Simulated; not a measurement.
# Ba2Zn2Si2I2, a composed functional: a self-consistent calculation at fixed positions

Program: an electronic-structure code (development build), plane waves with its own PAW datasets. The cell is a known structure type with other elements put in, then strained and with its atoms displaced. It was generated, and needn't be a real material.

## Input

Lengths are in Å, energies in eV and positions fractional. Keys for the starting density, mixing and convergence are left out.

```yaml
crystal:
  lattice:
    - [4.670303, 0.072056, -0.047101]
    - [0.072056, 4.475825, 0.060529]
    - [-0.107174, 0.137728, 10.832061]
  atoms:
    - { symbol: Ba, position: [0.241075, 0.267454, 0.333948] }
    - { symbol: Ba, position: [0.746789, 0.745551, 0.672712] }
    - { symbol: Zn, position: [0.2549, 0.755838, 0.000106] }
    - { symbol: Zn, position: [0.756489, 0.257567, 0.002919] }
    - { symbol: Si, position: [0.74654, 0.743924, 0.148927] }
    - { symbol: Si, position: [0.264341, 0.25423, 0.853618] }
    - { symbol: I, position: [0.263288, 0.75679, 0.501818] }
    - { symbol: I, position: [0.746519, 0.245112, 0.500517] }
kpoints:
  mp_grid: { grid: [4, 4, 2], shift: [0.0, 0.0, 0.0] }
magnetization:
  spin_polarized: false
scf:
  occupations: { method: fermi_dirac }
  lower_state_search: "off"
hamiltonian:
  pseudopotentials: { kind: paw }
  xc:
    exchange: { pbe: { weight: 1.0, kappa: 1.255, mu: 0.1154 } }
    correlation: pbesol
basis:
  ecutwfc: 420
```

## Result

- Free energy: -34362.4035 eV per cell, -4295.3004 eV per atom (its zero depends on the PAW datasets)
- Energy extrapolated to zero smearing: -34362.3288 eV per cell
- Valence electrons: 86
- k-points at the start of the run: 20
- Spin: not polarised

Electrons near each atom are the smooth valence density's integral over a sphere (radii in Å: Ba 1.40, Zn 1.40, Si 1.40, I 1.40). The spheres may overlap, only waves up to 11 Å⁻¹ are summed, and the values aren't ionic charges.

| Atom | Electrons |
|---|---|
| Ba 1 | 7.58 |
| Ba 2 | 7.56 |
| Zn 3 | 10.98 |
| Zn 4 | 10.98 |
| Si 5 | 2.88 |
| Si 6 | 2.88 |
| I 7 | 15.46 |
| I 8 | 15.45 |

Long-wave Fourier components of the smooth valence density, as its integral over the cell times exp(-iG·r), in electrons:

| h k l | d, Å | Re | Im |
|---|---|---|---|
| 0 0 1 | 10.828 | -13.6 | 0.17 |
| 0 0 2 | 5.414 | 40.7 | -0.49 |
| 1 0 0 | 4.668 | -1.36 | 0.05 |
| 0 1 0 | 4.473 | -0.11 | 0.02 |
| 1 0 -1 | 4.319 | 7.31 | 0.65 |
| 1 0 1 | 4.255 | -4.82 | -0.38 |
| 0 1 1 | 4.174 | -7.20 | 0.59 |
| 0 1 -1 | 4.096 | 5.61 | -0.24 |
| 0 0 3 | 3.609 | 1.15 | -0.52 |
| 1 0 -2 | 3.572 | -12.0 | -0.55 |
| 1 0 2 | 3.500 | 9.39 | -0.13 |
| 0 1 2 | 3.494 | 11.3 | -0.66 |
| 0 1 -2 | 3.404 | -8.68 | -0.07 |
| 1 1 0 | 3.282 | 28.7 | -2.08 |

This state isn't known to be the ground state.
